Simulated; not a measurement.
# C2H2, a composed functional: a self-consistent calculation at fixed positions

Program: an electronic-structure code (development build), plane waves with its own PAW datasets. The system is an isolated atom, molecule or cluster in a periodic box.

## Input

Lengths are in Å, energies in eV and positions fractional. Keys for the starting density, mixing and convergence are left out.

```yaml
crystal:
  lattice:
    - [10.798207, 0.0, 0.0]
    - [0.0, 12.433852, 0.0]
    - [0.0, 0.0, 10.577127]
  atoms:
    - { symbol: C, position: [0.479947062, 0.542077388, 0.516744783] }
    - { symbol: C, position: [0.521253752, 0.458012887, 0.48285908] }
    - { symbol: H, position: [0.441566581, 0.616520496, 0.549203897] }
    - { symbol: H, position: [0.558433419, 0.383479504, 0.450796103] }
kpoints:
  mp_grid: { grid: [1, 1, 1], shift: [0.0, 0.0, 0.0] }
magnetization:
  spin_polarized: false
scf:
  occupations: { method: fermi_dirac }
  lower_state_search: "off"
hamiltonian:
  pseudopotentials: { kind: paw }
  xc: { exchange: r2scan, correlation: pbe }
basis:
  ecutwfc: 500
```

## Result

- Free energy: -533.1142 eV per cell, -133.2786 eV per atom (its zero depends on the PAW datasets)
- Energy extrapolated to zero smearing: -533.1142 eV per cell
- Valence electrons: 10
- k-points at the start of the run: 1
- Spin: not polarised

Electrons near each atom are the smooth valence density's integral over a sphere (radii in Å: C 1.06, H 0.66). The spheres may overlap, only waves up to 11 Å⁻¹ are summed, and the values aren't ionic charges.

| Atom | Electrons |
|---|---|
| C 1 | 4.55 |
| C 2 | 4.55 |
| H 3 | 0.86 |
| H 4 | 0.86 |

Long-wave Fourier components of the smooth valence density, as its integral over the cell times exp(-iG·r), in electrons:

| h k l | d, Å | Re | Im |
|---|---|---|---|
| 0 1 0 | 12.434 | -9.01 | 0.00 |
| 1 0 0 | 10.798 | -9.39 | 0.03 |
| 0 0 1 | 10.577 | -9.42 | -0.01 |
| 1 1 0 | 8.153 | 9.06 | -0.03 |
| 1 -1 0 | 8.153 | 7.88 | -0.03 |
| 0 1 1 | 8.056 | 8.00 | 0.01 |
| 0 1 -1 | 8.056 | 8.99 | -0.01 |
| 1 0 1 | 7.556 | 9.10 | -0.02 |
| 1 0 -1 | 7.556 | 8.59 | -0.04 |
| 1 1 1 | 6.457 | -8.30 | 0.02 |
| 1 1 -1 | 6.457 | -8.80 | 0.04 |
| 1 -1 1 | 6.457 | -8.11 | 0.02 |
| 1 -1 -1 | 6.457 | -6.77 | 0.03 |
| 0 2 0 | 6.217 | 6.53 | 0.00 |

This state isn't known to be the ground state.
